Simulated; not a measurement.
# Bi5YRh, LDA: a self-consistent calculation at fixed positions

Program: an electronic-structure code (development build), plane waves with its own PAW datasets. The cell is a known structure type with other elements put in, at an estimated volume. It was generated, and needn't be a real material.

## Input

Lengths are in Å, energies in eV and positions fractional. Keys for the starting density, mixing and convergence are left out.

```yaml
crystal:
  lattice:
    - [4.875993, 0.0, 0.0]
    - [0.0, 4.875993, 0.0]
    - [0.0, 0.0, 7.896748]
  atoms:
    - { symbol: Bi, position: [0.5, 0.5, 0.0] }
    - { symbol: "Y", position: [0.0, 0.0, 0.0] }
    - { symbol: Rh, position: [0.0, 0.0, 0.5] }
    - { symbol: Bi, position: [0.5, 0.0, 0.30078] }
    - { symbol: Bi, position: [0.0, 0.5, 0.30078] }
    - { symbol: Bi, position: [0.5, 0.0, 0.69922] }
    - { symbol: Bi, position: [0.0, 0.5, 0.69922] }
kpoints:
  mp_grid: { grid: [4, 4, 3], shift: [0.5, 0.5, 0.5] }
magnetization:
  spin_polarized: false
scf:
  occupations: { method: fermi_dirac, width: 0.046 }
  lower_state_search: "off"
hamiltonian:
  pseudopotentials: { kind: paw }
  xc: lda
basis:
  ecutwfc: 420
```

## Result

- Free energy: -70454.8249 eV per cell, -10064.9750 eV per atom (its zero depends on the PAW datasets)
- Energy extrapolated to zero smearing: -70454.8121 eV per cell
- Valence electrons: 103
- k-points at the start of the run: 6
- Spin: not polarised

Electrons near each atom are the smooth valence density's integral over a sphere (radii in Å: Bi 1.40, Y 1.40, Rh 1.40). The spheres may overlap, only waves up to 11 Å⁻¹ are summed, and the values aren't ionic charges.

| Atom | Electrons |
|---|---|
| Bi 1 | 12.88 |
| Y 2 | 8.83 |
| Rh 3 | 16.22 |
| Bi 4 | 12.89 |
| Bi 5 | 12.89 |
| Bi 6 | 12.89 |
| Bi 7 | 12.89 |

Long-wave Fourier components of the smooth valence density, as its integral over the cell times exp(-iG·r), in electrons:

| h k l | d, Å | Re | Im |
|---|---|---|---|
| 0 0 1 | 7.897 | -9.70 | 0.00 |
| 0 1 0 | 4.876 | 10.6 | 0.00 |
| 1 0 0 | 4.876 | 10.6 | 0.00 |
| 0 1 1 | 4.149 | -16.6 | 0.00 |
| 0 1 -1 | 4.149 | -16.6 | 0.00 |
| 1 0 1 | 4.149 | -16.6 | 0.00 |
| 1 0 -1 | 4.149 | -16.6 | 0.00 |
| 0 0 2 | 3.948 | -2.60 | 0.00 |
| 1 1 0 | 3.448 | -9.19 | 0.00 |
| 1 -1 0 | 3.448 | -9.19 | 0.00 |
| 1 1 1 | 3.160 | 13.0 | 0.00 |
| 1 1 -1 | 3.160 | 13.0 | 0.00 |
| 1 -1 1 | 3.160 | 13.0 | 0.00 |
| 1 -1 -1 | 3.160 | 13.0 | 0.00 |

This state isn't known to be the ground state.
